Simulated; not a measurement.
# Te2Ni2Lu7, PBE: a self-consistent calculation at fixed positions

Program: an electronic-structure code (development build), plane waves with its own PAW datasets. The cell is a slab in vacuum. It was generated, and needn't be a real material.

## Input

Lengths are in Å, energies in eV and positions fractional. Keys for the starting density, mixing and convergence are left out.

```yaml
crystal:
  lattice:
    - [3.815033, 0.0, 0.0]
    - [-1.949065, 8.858139, 0.0]
    - [0.0, 0.0, 15.39552]
  atoms:
    - { symbol: Te, position: [0.985055, 0.461772, 0.121626] }
    - { symbol: Ni, position: [0.939716, 0.624736, 0.380877] }
    - { symbol: Ni, position: [0.65748, 0.995875, 0.125533] }
    - { symbol: Te, position: [0.222539, 0.134964, 0.411987] }
    - { symbol: Lu, position: [0.25005, 0.169882, 0.102878] }
    - { symbol: Lu, position: [0.480556, 0.548118, 0.249869] }
    - { symbol: Lu, position: [0.786582, 0.254648, 0.294878] }
    - { symbol: Lu, position: [0.135233, 0.760156, 0.055785] }
    - { symbol: Lu, position: [0.585317, 0.835906, 0.459634] }
    - { symbol: Lu, position: [0.099459, 0.940175, 0.237471] }
    - { symbol: Lu, position: [0.37006, 0.457439, 0.440992] }
kpoints:
  mp_grid: { grid: [5, 2, 1], shift: [0.0, 0.5, 0.0] }
magnetization:
  spin_polarized: false
scf:
  occupations: { method: fermi_dirac }
  lower_state_search: "off"
hamiltonian:
  pseudopotentials: { kind: paw }
  xc: pbe
basis:
  ecutwfc: 420
```

## Result

- Free energy: -128767.3794 eV per cell, -11706.1254 eV per atom (its zero depends on the PAW datasets)
- Energy extrapolated to zero smearing: -128767.2254 eV per cell
- Valence electrons: 243
- k-points at the start of the run: 5
- Spin: not polarised

Electrons near each atom are the smooth valence density's integral over a sphere (radii in Å: Te 1.40, Ni 1.38, Lu 1.40). The spheres may overlap, only waves up to 11 Å⁻¹ are summed, and the values aren't ionic charges.

| Atom | Electrons |
|---|---|
| Te 1 | 14.37 |
| Ni 2 | 17.63 |
| Ni 3 | 17.84 |
| Te 4 | 14.32 |
| Lu 5 | 23.04 |
| Lu 6 | 22.99 |
| Lu 7 | 22.95 |
| Lu 8 | 22.78 |
| Lu 9 | 22.68 |
| Lu 10 | 22.95 |
| Lu 11 | 23.01 |

Long-wave Fourier components of the smooth valence density, as the integral over the cell of the density times exp(-iG·r), in electrons:

| h k l | d, Å | Re | Im |
|---|---|---|---|
| 0 0 1 | 15.396 | -11.4 | -155 |
| 0 1 0 | 8.858 | 1.44 | 6.94 |
| 0 0 2 | 7.698 | 3.72 | -3.16 |
| 0 1 1 | 7.678 | 16.4 | -2.76 |
| 0 1 -1 | 7.678 | 32.4 | -2.72 |
| 0 1 2 | 5.810 | 0.19 | -6.78 |
| 0 1 -2 | 5.810 | 3.92 | 54.9 |
| 0 0 3 | 5.132 | -20.1 | -63.2 |
| 0 1 3 | 4.441 | -10.2 | -5.83 |
| 0 1 -3 | 4.441 | -22.7 | -0.40 |
| 0 2 0 | 4.429 | 13.4 | -4.44 |
| 0 2 1 | 4.256 | -17.6 | -30.9 |
| 0 2 -1 | 4.256 | 2.83 | 9.35 |
| 0 0 4 | 3.849 | -3.55 | 5.63 |

This state isn't known to be the ground state. Spin polarisation was switched off, and a magnetic state may lie much lower.
